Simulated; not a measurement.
# Bi2Hg2Br2S4, r2SCAN: a self-consistent calculation at fixed positions

Program: an electronic-structure code (development build), plane waves with its own PAW datasets. The cell is a known structure type with other elements put in, then strained and with its atoms displaced. It was generated, and needn't be a real material.

## Input

Lengths are in Å, energies in eV and positions fractional. Keys for the starting density, mixing and convergence are left out.

```yaml
crystal:
  lattice:
    - [0.012745, 3.932681, 0.084159]
    - [6.683491, -1.945728, -0.211281]
    - [0.434404, -0.200438, -9.813161]
  atoms:
    - { symbol: Bi, position: [0.264543, 0.569791, 0.294607] }
    - { symbol: Bi, position: [0.693878, 0.435863, 0.703375] }
    - { symbol: Hg, position: [0.989375, 0.007523, 0.474728] }
    - { symbol: Hg, position: [0.005585, 0.995611, 0.007868] }
    - { symbol: Br, position: [0.655098, 0.241651, 0.089696] }
    - { symbol: Br, position: [0.403315, 0.700817, 0.923332] }
    - { symbol: S, position: [0.880815, 0.788474, 0.246196] }
    - { symbol: S, position: [0.067644, 0.15255, 0.723567] }
    - { symbol: S, position: [0.338593, 0.673775, 0.545136] }
    - { symbol: S, position: [0.635892, 0.261789, 0.437529] }
kpoints:
  mp_grid: { grid: [5, 3, 2], shift: [0.0, 0.0, 0.0] }
magnetization:
  spin_polarized: false
scf:
  occupations: { method: fermi_dirac }
  lower_state_search: "off"
hamiltonian:
  pseudopotentials: { kind: paw }
  xc: r2scan
basis:
  ecutwfc: 500
```

## Result

- Free energy: -61689.7825 eV per cell, -6168.9783 eV per atom (its zero depends on the PAW datasets)
- Energy extrapolated to zero smearing: -61689.7821 eV per cell
- Valence electrons: 108
- k-points at the start of the run: 16
- Spin: not polarised

Electrons near each atom are the smooth valence density's integral over a sphere (radii in Å: Bi 1.40, Hg 1.40, Br 1.40, S 1.32). The spheres may overlap, only waves up to 11 Å⁻¹ are summed, and the values aren't ionic charges.

| Atom | Electrons |
|---|---|
| Bi 1 | 12.78 |
| Bi 2 | 12.57 |
| Hg 3 | 18.47 |
| Hg 4 | 18.44 |
| Br 5 | 6.09 |
| Br 6 | 6.06 |
| S 7 | 5.47 |
| S 8 | 5.24 |
| S 9 | 5.27 |
| S 10 | 5.26 |

Long-wave Fourier components of the smooth valence density, as the integral over the cell of the density times exp(-iG·r), in electrons:

| h k l | d, Å | Re | Im |
|---|---|---|---|
| 0 0 1 | 9.792 | -7.73 | -5.05 |
| 0 1 0 | 6.676 | 12.5 | -0.05 |
| 0 1 1 | 5.704 | 16.6 | -1.11 |
| 0 1 -1 | 5.345 | -2.16 | 5.72 |
| 0 0 2 | 4.896 | 16.4 | 2.00 |
| 0 1 2 | 4.086 | 31.7 | 1.59 |
| 0 1 -2 | 3.823 | 45.6 | -2.80 |
| 1 0 0 | 3.779 | 21.0 | 1.55 |
| 1 -1 0 | 3.761 | 22.4 | 2.35 |
| 1 -1 -1 | 3.584 | -8.33 | -2.85 |
| 1 0 -1 | 3.550 | 8.86 | 4.57 |
| 1 0 1 | 3.501 | -8.57 | -4.50 |
| 1 -1 1 | 3.443 | 10.1 | -0.38 |
| 0 2 0 | 3.338 | 23.7 | -6.89 |

This state isn't known to be the ground state.
